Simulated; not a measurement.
# CuP2Ca2Cl2, r2SCAN +U with spin-orbit coupling: a self-consistent calculation at fixed positions

Program: an electronic-structure code (development build), plane waves with its own PAW datasets. The cell is a known structure type with other elements put in, then strained and with its atoms displaced. It was generated, and needn't be a real material.

## Input

Lengths are in Å, energies in eV and positions fractional. Keys for the starting density, mixing and convergence are left out.

```yaml
crystal:
  lattice:
    - [0.035297, 4.036072, -0.03582]
    - [4.048068, 0.035297, 0.068045]
    - [1.909897, 2.105059, -7.890791]
  atoms:
    - { symbol: Cu, position: [0.012329, 0.989177, 0.017165], spin: 1, spin_axis: [0.22772, 0.25099, -0.94082] }
    - { symbol: P, position: [0.494859, 0.026126, 0.993748] }
    - { symbol: P, position: [0.005823, 0.490168, 0.008287] }
    - { symbol: Ca, position: [0.398294, 0.40496, 0.217424] }
    - { symbol: Ca, position: [0.60073, 0.588772, 0.798514] }
    - { symbol: Cl, position: [0.180484, 0.182852, 0.634789] }
    - { symbol: Cl, position: [0.800204, 0.841052, 0.364297] }
kpoints:
  mp_grid: { grid: [5, 5, 3], shift: [0.5, 0.0, 0.5] }
magnetization:
  noncollinear: true
  spin_orbit: true
scf:
  occupations: { method: fermi_dirac }
hamiltonian:
  pseudopotentials: { kind: paw_fr }
  xc: r2scan
  hubbard:
    projectors: all-electron-ortho-atomic
    sites: [{ species: Cu, l: d, u_eff: 3.48 }]
basis:
  ecutwfc: 500
```

## Result

- Free energy: -13960.5674 eV per cell, -1994.3668 eV per atom (its zero depends on the PAW datasets)
- Energy extrapolated to zero smearing: -13960.5432 eV per cell
- Valence electrons: 63
- k-points at the start of the run: 75
- Spin: spinor wavefunctions, with every site's spin moment under 0.01 μB

Electrons near each atom are the smooth valence density's integral over a sphere (radii in Å: Cu 1.40, P 1.39, Ca 1.40, Cl 1.28). The spheres may overlap, only waves up to 11 Å⁻¹ are summed, and the values aren't ionic charges.

| Atom | Electrons |
|---|---|
| Cu 1 | 19.92 |
| P 2 | 5.53 |
| P 3 | 5.44 |
| Ca 4 | 8.65 |
| Ca 5 | 8.73 |
| Cl 6 | 6.22 |
| Cl 7 | 6.23 |

Eigenvalues of the Hubbard occupation matrices (spin and orbital together):

- Cu 1 3d: 0.88 0.88 0.98 0.98 0.99 0.99 0.99 0.99 0.99 0.99

Long-wave Fourier components of the smooth valence density, as its integral over the cell times exp(-iG·r), in electrons:

| h k l | d, Å | Re | Im |
|---|---|---|---|
| 0 0 1 | 7.903 | 22.7 | -2.23 |
| 0 1 0 | 3.952 | 9.08 | -0.16 |
| 0 0 2 | 3.951 | 8.27 | -2.34 |
| 1 0 1 | 3.927 | 9.52 | -2.65 |
| 1 0 0 | 3.893 | 8.51 | -1.26 |
| 0 1 1 | 3.888 | 9.20 | -0.93 |
| 0 1 -1 | 3.262 | 10.8 | 2.81 |
| 1 0 2 | 3.232 | 11.6 | -5.91 |
| 1 0 -1 | 3.176 | 11.9 | 0.31 |
| 0 1 2 | 3.158 | 12.9 | -2.21 |
| 1 1 1 | 2.883 | 28.1 | -1.84 |
| 1 -1 0 | 2.832 | 27.7 | -1.57 |
| 1 1 0 | 2.718 | 10.7 | 0.16 |
| 1 1 2 | 2.699 | 8.14 | -2.99 |

This state isn't known to be the ground state.
